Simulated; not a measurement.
# H7Y8C4, a composed functional: a self-consistent calculation at fixed positions

Program: an electronic-structure code (development build), plane waves with its own PAW datasets. The cell is a crystal's, with a point defect. It was generated, and needn't be a real material.

## Input

Lengths are in Å, energies in eV and positions fractional. Keys for the starting density, mixing and convergence are left out.

```yaml
crystal:
  lattice:
    - [5.399993, 3.025039, -0.040869]
    - [-3.722794, 6.262772, -0.095876]
    - [1.775097, 2.990747, 5.905153]
  atoms:
    - { symbol: H, position: [0.347458, 0.839807, 0.6079] }
    - { symbol: H, position: [0.355791, 0.348153, 0.596681] }
    - { symbol: H, position: [0.859396, 0.113954, 0.602999] }
    - { symbol: H, position: [0.86186, 0.593024, 0.604923] }
    - { symbol: H, position: [0.135293, 0.403119, 0.392131] }
    - { symbol: H, position: [0.130204, 0.914669, 0.387318] }
    - { symbol: H, position: [0.636445, 0.651494, 0.39321] }
    - { symbol: "Y", position: [0.052695, 0.207207, 0.236157] }
    - { symbol: "Y", position: [0.055654, 0.702389, 0.22372] }
    - { symbol: "Y", position: [0.560693, 0.933956, 0.220992] }
    - { symbol: "Y", position: [0.551418, 0.436074, 0.238635] }
    - { symbol: "Y", position: [0.470495, 0.56124, 0.770477] }
    - { symbol: "Y", position: [0.454163, 0.05807, 0.78173] }
    - { symbol: "Y", position: [0.957424, 0.300626, 0.776533] }
    - { symbol: "Y", position: [0.929514, 0.808089, 0.794409] }
    - { symbol: C, position: [0.007402, 0.99507, 0.99723] }
    - { symbol: C, position: [0.000685, 0.502131, 0.993855] }
    - { symbol: C, position: [0.504587, 0.751977, 0.983833] }
    - { symbol: C, position: [0.50528, 0.253893, 0.986995] }
kpoints:
  mp_grid: { grid: [3, 3, 3], shift: [0.0, 0.5, 0.5] }
magnetization:
  spin_polarized: false
scf:
  occupations: { method: fermi_dirac }
  lower_state_search: "off"
hamiltonian:
  pseudopotentials: { kind: paw }
  xc: { exchange: r2scan, correlation: pbe }
basis:
  ecutwfc: 500
```

## Result

- Free energy: -32005.9611 eV per cell, -1684.5243 eV per atom (its zero depends on the PAW datasets)
- Energy extrapolated to zero smearing: -32005.8869 eV per cell
- Valence electrons: 111
- k-points at the start of the run: 14
- Spin: not polarised

Electrons near each atom are the smooth valence density's integral over a sphere (radii in Å: H 0.66, Y 1.40, C 1.06). The spheres may overlap, only waves up to 11 Å⁻¹ are summed, and the values aren't ionic charges.

| Atom | Electrons |
|---|---|
| H 1 | 0.68 |
| H 2 | 0.71 |
| H 3 | 0.71 |
| H 4 | 0.70 |
| H 5 | 0.71 |
| H 6 | 0.69 |
| H 7 | 0.71 |
| Y 8 | 8.94 |
| Y 9 | 8.96 |
| Y 10 | 8.95 |
| Y 11 | 8.94 |
| Y 12 | 9.00 |
| Y 13 | 9.02 |
| Y 14 | 8.98 |
| Y 15 | 9.05 |
| C 16 | 3.79 |
| C 17 | 3.72 |
| C 18 | 3.83 |
| C 19 | 3.75 |

Long-wave Fourier components of the smooth valence density, as its integral over the cell times exp(-iG·r), in electrons:

| h k l | d, Å | Re | Im |
|---|---|---|---|
| 0 1 0 | 7.015 | -0.56 | 0.94 |
| 0 0 1 | 5.948 | 21.1 | 1.09 |
| 1 0 0 | 5.520 | 0.28 | 1.33 |
| 1 0 1 | 5.459 | -1.85 | -0.36 |
| 0 1 1 | 5.294 | 2.48 | 2.08 |
| 1 -1 0 | 4.677 | 2.73 | 0.97 |
| 1 1 1 | 4.546 | -0.45 | 1.32 |
| 1 -1 1 | 4.104 | -1.36 | -0.54 |
| 1 1 0 | 4.064 | -1.20 | -1.63 |
| 0 1 -1 | 4.033 | 1.40 | 0.32 |
| 0 2 0 | 3.507 | -2.25 | 2.84 |
| 0 2 1 | 3.456 | 2.56 | 1.13 |
| 1 -1 -1 | 3.359 | -0.94 | -1.06 |
| 1 0 -1 | 3.359 | 1.61 | 2.54 |

This state isn't known to be the ground state.
